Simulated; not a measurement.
# ZrF2, PBE: a self-consistent calculation at fixed positions

Program: an electronic-structure code (development build), plane waves with its own PAW datasets. The system is an isolated atom, molecule or cluster in a periodic box.

## Input

Lengths are in Å, energies in eV and positions fractional. Keys for the starting density, mixing and convergence are left out.

```yaml
crystal:
  lattice:
    - [12.272258, 0.0, 0.0]
    - [0.0, 12.272258, 0.0]
    - [0.0, 0.0, 12.272258]
  atoms:
    - { symbol: Zr, position: [0.5, 0.5, 0.5] }
    - { symbol: F, position: [0.5, 0.5, 0.670748555] }
    - { symbol: F, position: [0.5, 0.5, 0.329251445] }
kpoints:
  mp_grid: { grid: [1, 1, 1], shift: [0.0, 0.0, 0.0] }
magnetization:
  spin_polarized: false
scf:
  occupations: { method: gaussian, width: 0.1279 }
  lower_state_search: "off"
hamiltonian:
  pseudopotentials: { kind: paw }
  xc: pbe
basis:
  ecutwfc: 420
```

## Result

- Free energy: -5799.0032 eV per cell, -1933.0011 eV per atom (its zero depends on the PAW datasets)
- Energy extrapolated to zero smearing: -5798.9237 eV per cell
- Valence electrons: 26
- k-points at the start of the run: 1
- Spin: not polarised

Electrons near each atom are the smooth valence density's integral over a sphere (radii in Å: Zr 1.40, F 0.96). The spheres may overlap, only waves up to 11 Å⁻¹ are summed, and the values aren't ionic charges.

| Atom | Electrons |
|---|---|
| Zr 1 | 9.75 |
| F 2 | 6.63 |
| F 3 | 6.63 |

Long-wave Fourier components of the smooth valence density, as its integral over the cell times exp(-iG·r), in electrons:

| h k l | d, Å | Re | Im |
|---|---|---|---|
| 0 0 1 | 12.272 | -17.6 | 0.00 |
| 0 1 0 | 12.272 | -25.2 | 0.00 |
| 1 0 0 | 12.272 | -25.2 | 0.00 |
| 0 1 1 | 8.678 | 17.0 | 0.00 |
| 0 1 -1 | 8.678 | 17.0 | 0.00 |
| 1 0 1 | 8.678 | 17.0 | 0.00 |
| 1 0 -1 | 8.678 | 17.0 | 0.00 |
| 1 1 0 | 8.678 | 24.4 | 0.00 |
| 1 -1 0 | 8.678 | 24.4 | 0.00 |
| 1 1 1 | 7.085 | -16.4 | 0.00 |
| 1 1 -1 | 7.085 | -16.4 | 0.00 |
| 1 -1 1 | 7.085 | -16.4 | 0.00 |
| 1 -1 -1 | 7.085 | -16.4 | 0.00 |
| 0 0 2 | 6.136 | 1.89 | 0.00 |

This state isn't known to be the ground state.
